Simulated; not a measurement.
# Sr2O6Ti2, PBE: a self-consistent calculation at fixed positions

Program: an electronic-structure code (development build), plane waves with its own PAW datasets. The cell matches entry 2310687 of the Crystallography Open Database, at 0.974 times its volume per atom.

## Input

Lengths are in Å, energies in eV and positions fractional. Keys for the starting density, mixing and convergence are left out.

```yaml
crystal:
  lattice:
    - [-2.7317484, 2.7317484, 3.86440039]
    - [2.7317484, -2.7317484, 3.86440039]
    - [2.7317484, 2.7317484, -3.86440039]
  atoms:
    - { symbol: Sr, position: [0.75, 0.25, 0.5] }
    - { symbol: Sr, position: [0.25, 0.75, 0.5] }
    - { symbol: O, position: [0.25, 0.25, 0.0] }
    - { symbol: O, position: [0.75, 0.75, 0.0] }
    - { symbol: Ti, position: [0.0, 0.0, 0.0] }
    - { symbol: Ti, position: [0.5, 0.5, 0.0] }
    - { symbol: O, position: [0.7451, 0.2451, 0.9902] }
    - { symbol: O, position: [0.2451, 0.2549, 0.5] }
    - { symbol: O, position: [0.2549, 0.7549, 0.0098] }
    - { symbol: O, position: [0.7549, 0.7451, 0.5] }
kpoints:
  mp_grid: { grid: [4, 4, 5], shift: [0.0, 0.0, 0.0] }
magnetization:
  spin_polarized: false
scf:
  occupations: { method: fermi_dirac, width: 0.0544 }
hamiltonian:
  pseudopotentials: { kind: paw }
  xc: pbe
basis:
  ecutwfc: 420
```

## Result

- Free energy: -15508.7626 eV per cell, -1550.8763 eV per atom (its zero depends on the PAW datasets)
- Energy extrapolated to zero smearing: -15508.7626 eV per cell
- Valence electrons: 80
- k-points at the start of the run: 27
- Spin: not polarised

Electrons near each atom are the smooth valence density's integral over a sphere (radii in Å: Sr 1.40, O 0.95, Ti 1.40). The spheres may overlap, only waves up to 11 Å⁻¹ are summed, and the values aren't ionic charges.

| Atom | Electrons |
|---|---|
| Sr 1 | 8.10 |
| Sr 2 | 8.10 |
| O 3 | 5.76 |
| O 4 | 5.76 |
| Ti 5 | 12.28 |
| Ti 6 | 12.28 |
| O 7 | 5.76 |
| O 8 | 5.76 |
| O 9 | 5.76 |
| O 10 | 5.76 |

Long-wave Fourier components of the smooth valence density, as its integral over the cell times exp(-iG·r), in electrons:

| h k l | d, Å | Re | Im |
|---|---|---|---|
| 1 1 -1 | 3.864 | 15.2 | 0.00 |
| 0 0 1 | 3.863 | 15.2 | 0.00 |
| 1 -1 0 | 3.863 | 15.2 | 0.00 |
| 0 2 -1 | 2.732 | 13.0 | 0.00 |
| 1 1 0 | 2.732 | 13.0 | 0.00 |
| 1 1 -2 | 2.732 | 13.0 | 0.00 |
| 2 0 -1 | 2.732 | 13.0 | 0.00 |
| 1 -1 1 | 2.732 | 13.1 | 0.00 |
| 1 -1 -1 | 2.732 | 13.1 | 0.00 |
| 0 1 1 | 2.330 | 0.91 | 0.00 |
| 0 1 -2 | 2.330 | -0.91 | 0.00 |
| 1 0 1 | 2.330 | -0.91 | 0.00 |
| 1 0 -2 | 2.330 | 0.91 | 0.00 |
| 1 -2 0 | 2.330 | -0.91 | 0.00 |

This state isn't known to be the ground state.
